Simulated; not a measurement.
# GdS2, a composed functional: a self-consistent calculation at fixed positions

Program: an electronic-structure code (development build), plane waves with its own PAW datasets. The cell is a known structure type with other elements put in, then strained and with its atoms displaced. It was generated, and needn't be a real material.

## Input

Lengths are in Å, energies in eV and positions fractional. Keys for the starting density, mixing and convergence are left out.

```yaml
crystal:
  lattice:
    - [4.453464, -0.096577, -0.046982]
    - [-2.310371, 3.830816, -0.009424]
    - [-0.046025, -0.037233, 4.300663]
  atoms:
    - { symbol: Gd, position: [0.95053, 0.986694, 0.015593] }
    - { symbol: S, position: [0.378263, 0.663492, 0.471103] }
    - { symbol: S, position: [0.679034, 0.337426, 0.493167] }
kpoints:
  mp_grid: { grid: [5, 5, 4], shift: [0.5, 0.5, 0.5] }
magnetization:
  spin_polarized: false
scf:
  occupations: { method: fermi_dirac, width: 0.0527 }
  lower_state_search: "off"
hamiltonian:
  pseudopotentials: { kind: paw }
  xc: { exchange: slater, correlation: lyp }
basis:
  ecutwfc: 420
```

## Result

- Free energy: -10748.3252 eV per cell, -3582.7751 eV per atom (its zero depends on the PAW datasets)
- Energy extrapolated to zero smearing: -10748.1175 eV per cell
- Valence electrons: 30
- k-points at the start of the run: 50
- Spin: not polarised

Electrons near each atom are the smooth valence density's integral over a sphere (radii in Å: Gd 1.40, S 1.32). The spheres may overlap, only waves up to 11 Å⁻¹ are summed, and the values aren't ionic charges.

| Atom | Electrons |
|---|---|
| Gd 1 | 15.71 |
| S 2 | 5.18 |
| S 3 | 5.16 |

Long-wave Fourier components of the smooth valence density, as its integral over the cell times exp(-iG·r), in electrons:

| h k l | d, Å | Re | Im |
|---|---|---|---|
| 0 0 1 | 4.299 | 5.26 | -2.23 |
| 1 -1 0 | 3.910 | 9.54 | 3.39 |
| 0 1 0 | 3.779 | 8.69 | 1.06 |
| 1 0 0 | 3.763 | 7.71 | 4.57 |
| 1 -1 -1 | 2.907 | 11.2 | 2.86 |
| 1 -1 1 | 2.879 | 12.2 | 1.16 |
| 1 0 -1 | 2.871 | 12.2 | 3.18 |
| 0 1 -1 | 2.864 | 12.1 | 1.59 |
| 0 1 1 | 2.813 | 12.5 | 0.13 |
| 1 0 1 | 2.794 | 12.0 | 1.94 |
| 1 -2 0 | 2.235 | 10.3 | 0.67 |
| 2 -1 0 | 2.225 | 8.95 | 3.11 |
| 1 1 0 | 2.152 | 8.96 | 2.45 |
| 0 0 2 | 2.150 | 9.09 | -1.01 |

This state isn't known to be the ground state.
